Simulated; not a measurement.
# Fe4Sn4Er2, PBE: a self-consistent calculation at fixed positions

Program: an electronic-structure code (development build), plane waves with its own PAW datasets. The cell is disordered. It was generated, and needn't be a real material.

## Input

Lengths are in Å, energies in eV and positions fractional. Keys for the starting density, mixing and convergence are left out.

```yaml
crystal:
  lattice:
    - [5.557174, 1.53335, -0.235134]
    - [0.494921, 5.974638, 1.759546]
    - [0.73148, 0.568845, 6.091847]
  atoms:
    - { symbol: Fe, position: [0.222117, 0.621553, 0.076468] }
    - { symbol: Fe, position: [0.089437, 0.244357, 0.19441] }
    - { symbol: Fe, position: [0.959116, 0.064029, 0.699589] }
    - { symbol: Fe, position: [0.881253, 0.655394, 0.825376] }
    - { symbol: Sn, position: [0.955952, 0.507636, 0.478943] }
    - { symbol: Sn, position: [0.25129, 0.780291, 0.399272] }
    - { symbol: Sn, position: [0.639595, 0.827295, 0.145512] }
    - { symbol: Sn, position: [0.426038, 0.902903, 0.756156] }
    - { symbol: Er, position: [0.48286, 0.340588, 0.791729] }
    - { symbol: Er, position: [0.610801, 0.200389, 0.332504] }
kpoints:
  mp_grid: { grid: [4, 3, 3], shift: [0.5, 0.0, 0.5] }
magnetization:
  spin_polarized: false
scf:
  occupations: { method: fermi_dirac }
  lower_state_search: "off"
hamiltonian:
  pseudopotentials: { kind: paw }
  xc: pbe
basis:
  ecutwfc: 420
```

## Result

- Free energy: -66184.7305 eV per cell, -6618.4730 eV per atom (its zero depends on the PAW datasets)
- Energy extrapolated to zero smearing: -66183.9932 eV per cell
- Valence electrons: 164
- k-points at the start of the run: 18
- Spin: not polarised

Electrons near each atom are the smooth valence density's integral over a sphere (radii in Å: Fe 1.40, Sn 1.40, Er 1.40). The spheres may overlap, only waves up to 11 Å⁻¹ are summed, and the values aren't ionic charges.

| Atom | Electrons |
|---|---|
| Fe 1 | 15.72 |
| Fe 2 | 15.47 |
| Fe 3 | 15.53 |
| Fe 4 | 15.63 |
| Sn 5 | 12.54 |
| Sn 6 | 12.59 |
| Sn 7 | 12.61 |
| Sn 8 | 12.62 |
| Er 9 | 20.16 |
| Er 10 | 20.14 |

Long-wave Fourier components of the smooth valence density, as its integral over the cell times exp(-iG·r), in electrons:

| h k l | d, Å | Re | Im |
|---|---|---|---|
| 0 0 1 | 5.708 | 1.87 | 2.19 |
| 0 1 0 | 5.512 | -3.53 | -3.37 |
| 1 0 0 | 5.467 | -1.06 | -2.98 |
| 0 1 1 | 4.977 | -15.0 | 12.6 |
| 1 1 0 | 4.658 | 0.02 | 17.2 |
| 1 1 1 | 4.260 | -13.3 | 10.5 |
| 1 0 -1 | 3.997 | 2.00 | -5.90 |
| 1 0 1 | 3.901 | -12.7 | -7.76 |
| 1 -1 0 | 3.397 | -17.8 | -2.63 |
| 0 1 -1 | 3.393 | -2.74 | 10.8 |
| 1 -1 -1 | 3.287 | -7.05 | -12.2 |
| 1 1 -1 | 3.187 | -8.14 | 1.83 |
| 0 1 2 | 3.026 | -14.7 | 16.5 |
| 1 2 1 | 3.011 | 5.26 | 3.24 |

This state isn't known to be the ground state.
